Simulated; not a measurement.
# Pd3NbS4, a composed functional: a self-consistent calculation at fixed positions

Program: an electronic-structure code (development build), plane waves with its own PAW datasets. The cell is a known structure type with other elements put in, at an estimated volume. It was generated, and needn't be a real material.

## Input

Lengths are in Å, energies in eV and positions fractional. Keys for the starting density, mixing and convergence are left out.

```yaml
crystal:
  lattice:
    - [5.624336, 0.0, 0.0]
    - [0.0, 5.624336, 0.0]
    - [0.0, 0.0, 5.624336]
  atoms:
    - { symbol: Pd, position: [0.5, 0.0, 0.0] }
    - { symbol: Pd, position: [0.0, 0.5, 0.0] }
    - { symbol: Pd, position: [0.0, 0.0, 0.5] }
    - { symbol: Nb, position: [0.0, 0.0, 0.0] }
    - { symbol: S, position: [0.2426, 0.2426, 0.2426] }
    - { symbol: S, position: [0.2426, 0.7574, 0.7574] }
    - { symbol: S, position: [0.7574, 0.7574, 0.2426] }
    - { symbol: S, position: [0.7574, 0.2426, 0.7574] }
kpoints:
  mp_grid: { grid: [3, 3, 3], shift: [0.5, 0.5, 0.5] }
magnetization:
  spin_polarized: false
scf:
  occupations: { method: fermi_dirac }
  lower_state_search: "off"
hamiltonian:
  pseudopotentials: { kind: paw }
  xc: { exchange: r2scan, correlation: pbe }
basis:
  ecutwfc: 500
```

## Result

- Free energy: -29146.8513 eV per cell, -3643.3564 eV per atom (its zero depends on the PAW datasets)
- Energy extrapolated to zero smearing: -29146.7447 eV per cell
- Valence electrons: 91
- k-points at the start of the run: 4
- Spin: not polarised

Electrons near each atom are the smooth valence density's integral over a sphere (radii in Å: Pd 1.40, Nb 1.40, S 1.32). The spheres may overlap, only waves up to 11 Å⁻¹ are summed, and the values aren't ionic charges.

| Atom | Electrons |
|---|---|
| Pd 1 | 17.44 |
| Pd 2 | 17.44 |
| Pd 3 | 17.44 |
| Nb 4 | 11.69 |
| S 5 | 5.50 |
| S 6 | 5.50 |
| S 7 | 5.50 |
| S 8 | 5.50 |

Long-wave Fourier components of the smooth valence density, as its integral over the cell times exp(-iG·r), in electrons:

| h k l | d, Å | Re | Im |
|---|---|---|---|
| 0 0 1 | 5.624 | 27.0 | 0.00 |
| 0 1 0 | 5.624 | 27.0 | 0.00 |
| 1 0 0 | 5.624 | 27.0 | 0.00 |
| 0 1 1 | 3.977 | -5.13 | 0.00 |
| 0 1 -1 | 3.977 | -5.13 | 0.00 |
| 1 0 1 | 3.977 | -5.13 | 0.00 |
| 1 0 -1 | 3.977 | -5.13 | 0.00 |
| 1 1 0 | 3.977 | -5.13 | 0.00 |
| 1 -1 0 | 3.977 | -5.13 | 0.00 |
| 1 1 1 | 3.247 | -29.6 | 11.7 |
| 1 1 -1 | 3.247 | -29.6 | -11.7 |
| 1 -1 1 | 3.247 | -29.6 | -11.7 |
| 1 -1 -1 | 3.247 | -29.6 | 11.7 |
| 0 0 2 | 2.812 | 30.3 | 0.00 |

This state isn't known to be the ground state.
